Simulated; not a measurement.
# Zn12Se11, PBE: a self-consistent calculation at fixed positions

Program: an electronic-structure code (development build), plane waves with its own PAW datasets. The cell is a crystal's, with a point defect. It was generated, and needn't be a real material.

## Input

Lengths are in Å, energies in eV and positions fractional. Keys for the starting density, mixing and convergence are left out.

```yaml
crystal:
  lattice:
    - [0.0, 5.72676792, 5.72676792]
    - [5.72676792, 0.0, 5.72676792]
    - [8.59015189, 8.59015189, 0.0]
  atoms:
    - { symbol: Zn, position: [0.0, 0.0, 0.0] }
    - { symbol: Zn, position: [0.0, 0.0, 0.333333333] }
    - { symbol: Zn, position: [0.0, 0.0, 0.666666667] }
    - { symbol: Zn, position: [0.0, 0.5, 0.0] }
    - { symbol: Zn, position: [0.0, 0.5, 0.333333333] }
    - { symbol: Zn, position: [0.004914629, 0.49836179, 0.665574527], spin: 0.25 }
    - { symbol: Zn, position: [0.5, 0.0, 0.0] }
    - { symbol: Zn, position: [0.5, 0.0, 0.333333333] }
    - { symbol: Zn, position: [0.49836179, 0.004914629, 0.665574527], spin: 0.25 }
    - { symbol: Zn, position: [0.49836179, 0.49836179, 0.00327642], spin: 0.25 }
    - { symbol: Zn, position: [0.5, 0.5, 0.333333333] }
    - { symbol: Zn, position: [0.49836179, 0.49836179, 0.665574527], spin: 0.25 }
    - { symbol: Se, position: [0.125, 0.125, 0.083333333] }
    - { symbol: Se, position: [0.125, 0.125, 0.416666667] }
    - { symbol: Se, position: [0.125, 0.125, 0.75] }
    - { symbol: Se, position: [0.125, 0.625, 0.083333333] }
    - { symbol: Se, position: [0.125, 0.625, 0.416666667] }
    - { symbol: Se, position: [0.125, 0.625, 0.75] }
    - { symbol: Se, position: [0.625, 0.125, 0.083333333] }
    - { symbol: Se, position: [0.625, 0.125, 0.416666667] }
    - { symbol: Se, position: [0.625, 0.125, 0.75] }
    - { symbol: Se, position: [0.625, 0.625, 0.083333333] }
    - { symbol: Se, position: [0.625, 0.625, 0.416666667] }
kpoints:
  mp_grid: { grid: [3, 3, 2], shift: [0.0, 0.0, 0.0] }
magnetization:
  spin_polarized: true
scf:
  occupations: { method: fermi_dirac }
hamiltonian:
  pseudopotentials: { kind: paw }
  xc: pbe
basis:
  ecutwfc: 420
total_charge: 1
```

## Result

- Free energy: -100008.3669 eV per cell, -4348.1899 eV per atom (its zero depends on the PAW datasets)
- Energy extrapolated to zero smearing: -100008.3275 eV per cell
- Valence electrons: 319
- k-points at the start of the run: 8
- Spin: collinear, with every site's spin moment under 0.01 μB

Electrons near each atom are the smooth valence density's integral over a sphere (radii in Å: Zn 1.40, Se 1.40). The spheres may overlap, only waves up to 11 Å⁻¹ are summed, and the values aren't ionic charges.

| Atom | Electrons |
|---|---|
| Zn 1 | 11.26 |
| Zn 2 | 11.26 |
| Zn 3 | 11.25 |
| Zn 4 | 11.26 |
| Zn 5 | 11.25 |
| Zn 6 | 11.11 |
| Zn 7 | 11.26 |
| Zn 8 | 11.25 |
| Zn 9 | 11.11 |
| Zn 10 | 11.10 |
| Zn 11 | 11.26 |
| Zn 12 | 11.11 |
| Se 13 | 15.09 |
| Se 14 | 15.09 |
| Se 15 | 15.08 |
| Se 16 | 15.08 |
| Se 17 | 15.08 |
| Se 18 | 15.07 |
| Se 19 | 15.08 |
| Se 20 | 15.08 |
| Se 21 | 15.07 |
| Se 22 | 15.08 |
| Se 23 | 15.08 |

Long-wave Fourier components of the smooth valence density, as its integral over the cell times exp(-iG·r), in electrons:

| h k l | d, Å | Re | Im |
|---|---|---|---|
| 0 0 1 | 9.919 | -0.20 | -15.8 |
| 1 1 1 | 7.014 | -15.4 | -0.29 |
| 0 1 1 | 6.613 | 10.9 | 10.8 |
| 1 0 1 | 6.613 | 10.9 | 10.8 |
| 0 1 0 | 6.613 | 10.5 | -11.1 |
| 1 0 0 | 6.613 | 10.5 | -11.1 |
| 1 1 2 | 5.727 | 0.40 | -14.8 |
| 1 1 0 | 5.727 | -0.01 | 15.1 |
| 0 0 2 | 4.960 | 14.3 | -0.57 |
| 0 1 2 | 4.811 | -10.2 | 10.3 |
| 1 0 2 | 4.811 | -10.2 | 10.3 |
| 0 1 -1 | 4.811 | -10.0 | -9.73 |
| 1 0 -1 | 4.811 | -10.0 | -9.73 |
| 1 1 3 | 4.049 | 12.8 | -0.01 |

This state isn't known to be the ground state.
